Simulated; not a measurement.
# O2Sm2, BLYP: a self-consistent calculation at fixed positions

Program: an electronic-structure code (development build), plane waves with its own PAW datasets. The cell is a crystal's, with a point defect. It was generated, and needn't be a real material.

## Input

Lengths are in Å, energies in eV and positions fractional. Keys for the starting density, mixing and convergence are left out.

```yaml
crystal:
  lattice:
    - [1.892089, 3.263881, -0.007103]
    - [-1.871744, 3.252134, 0.004982]
    - [-0.020859, -0.002114, 6.446867]
  atoms:
    - { symbol: O, position: [0.667948, 0.672561, 0.643942] }
    - { symbol: O, position: [0.351912, 0.325963, 0.382775] }
    - { symbol: Sm, position: [0.68841, 0.678436, 0.282315] }
    - { symbol: Sm, position: [0.329035, 0.337494, 0.723497] }
kpoints:
  mp_grid: { grid: [6, 6, 3], shift: [0.0, 0.5, 0.0] }
magnetization:
  spin_polarized: false
scf:
  occupations: { method: fermi_dirac }
  lower_state_search: "off"
hamiltonian:
  pseudopotentials: { kind: paw }
  xc: blyp
basis:
  ecutwfc: 420
```

## Result

- Free energy: -17666.7663 eV per cell, -4416.6916 eV per atom (its zero depends on the PAW datasets)
- Energy extrapolated to zero smearing: -17666.3503 eV per cell
- Valence electrons: 44
- k-points at the start of the run: 54
- Spin: not polarised

Electrons near each atom are the smooth valence density's integral over a sphere (radii in Å: O 0.95, Sm 1.40). The spheres may overlap, only waves up to 11 Å⁻¹ are summed, and the values aren't ionic charges.

| Atom | Electrons |
|---|---|
| O 1 | 5.76 |
| O 2 | 5.77 |
| Sm 3 | 13.88 |
| Sm 4 | 13.96 |

Long-wave Fourier components of the smooth valence density, as its integral over the cell times exp(-iG·r), in electrons:

| h k l | d, Å | Re | Im |
|---|---|---|---|
| 0 0 1 | 6.447 | -12.7 | 0.75 |
| 1 0 0 | 3.268 | -13.2 | 0.76 |
| 1 1 0 | 3.258 | -15.7 | 1.43 |
| 0 1 0 | 3.250 | -13.4 | 0.42 |
| 0 0 2 | 3.223 | -18.0 | 0.72 |
| 1 0 -1 | 2.922 | -4.87 | 0.69 |
| 1 1 -1 | 2.909 | 12.6 | -1.37 |
| 0 1 1 | 2.909 | 13.2 | -0.89 |
| 1 0 1 | 2.908 | 14.3 | -0.91 |
| 1 1 1 | 2.907 | -2.88 | 0.20 |
| 0 1 -1 | 2.896 | -4.43 | 1.17 |
| 1 0 -2 | 2.302 | 3.51 | -0.80 |
| 0 1 2 | 2.295 | 8.33 | -1.25 |
| 1 1 -2 | 2.292 | 9.89 | 0.53 |

This state isn't known to be the ground state.
